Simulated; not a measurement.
# Ge4Au4Y4, a composed functional: a self-consistent calculation at fixed positions

Program: an electronic-structure code (development build), plane waves with its own PAW datasets. The cell is a slab in vacuum. It was generated, and needn't be a real material.

## Input

Lengths are in Å, energies in eV and positions fractional. Keys for the starting density, mixing and convergence are left out.

```yaml
crystal:
  lattice:
    - [7.304075, 0.0, 0.0]
    - [-0.13469, -8.078244, 0.0]
    - [0.0, 0.0, 19.36923399]
  atoms:
    - { symbol: Ge, position: [0.194253, 0.086413, 0.55809312] }
    - { symbol: Ge, position: [0.328932, 0.582991, 0.43884028] }
    - { symbol: Ge, position: [0.702203, 0.41576, 0.55787516] }
    - { symbol: Ge, position: [0.821198, 0.917211, 0.4430869] }
    - { symbol: Au, position: [0.300557, 0.405794, 0.55886848] }
    - { symbol: Au, position: [0.213089, 0.901918, 0.44154243] }
    - { symbol: Au, position: [0.808587, 0.094722, 0.56087477] }
    - { symbol: Au, position: [0.711926, 0.591893, 0.44279658] }
    - { symbol: "Y", position: [0.02087, 0.700131, 0.55639233] }
    - { symbol: "Y", position: [0.49876, 0.197463, 0.44115207] }
    - { symbol: "Y", position: [0.515504, 0.799006, 0.56115972] }
    - { symbol: "Y", position: [0.003682, 0.306819, 0.44076528] }
kpoints:
  mp_grid: { grid: [3, 3, 1], shift: [0.5, 0.5, 0.0] }
magnetization:
  spin_polarized: false
scf:
  occupations: { method: fermi_dirac }
  lower_state_search: "off"
hamiltonian:
  pseudopotentials: { kind: paw }
  xc: { exchange: { slater: 0.4, rpw86: 0.6 }, correlation: lyp }
efield:
  axis: 3
  dipole_correction: true
  amplitude: -0.228
basis:
  ecutwfc: 420
```

## Result

- Free energy: -84446.2740 eV per cell, -7037.1895 eV per atom (its zero depends on the PAW datasets)
- Energy extrapolated to zero smearing: -84446.0729 eV per cell
- Valence electrons: 176
- k-points at the start of the run: 5
- Spin: not polarised

Electrons near each atom are the smooth valence density's integral over a sphere (radii in Å: Ge 1.40, Au 1.40, Y 1.40). The spheres may overlap, only waves up to 11 Å⁻¹ are summed, and the values aren't ionic charges.

| Atom | Electrons |
|---|---|
| Ge 1 | 12.77 |
| Ge 2 | 12.76 |
| Ge 3 | 12.76 |
| Ge 4 | 12.75 |
| Au 5 | 17.78 |
| Au 6 | 17.77 |
| Au 7 | 17.77 |
| Au 8 | 17.80 |
| Y 9 | 8.73 |
| Y 10 | 8.71 |
| Y 11 | 8.70 |
| Y 12 | 8.72 |

Long-wave Fourier components of the smooth valence density, as its integral over the cell times exp(-iG·r), in electrons:

| h k l | d, Å | Re | Im |
|---|---|---|---|
| 0 0 1 | 19.369 | -162 | 0.37 |
| 0 0 2 | 9.685 | 123 | -0.50 |
| 0 1 0 | 8.078 | -0.81 | -0.03 |
| 0 1 1 | 7.456 | 11.9 | 0.57 |
| 0 1 -1 | 7.456 | -10.4 | -0.62 |
| 1 0 0 | 7.303 | 0.74 | -0.44 |
| 1 0 1 | 6.833 | -1.25 | 0.99 |
| 1 0 -1 | 6.833 | -0.30 | -0.36 |
| 0 0 3 | 6.456 | -69.3 | 0.34 |
| 0 1 2 | 6.203 | -21.1 | -0.76 |
| 0 1 -2 | 6.203 | 19.8 | 1.13 |
| 1 0 2 | 5.831 | 1.56 | -1.24 |
| 1 0 -2 | 5.831 | 0.18 | 1.24 |
| 1 -1 0 | 5.463 | 21.0 | -0.21 |

This state isn't known to be the ground state.
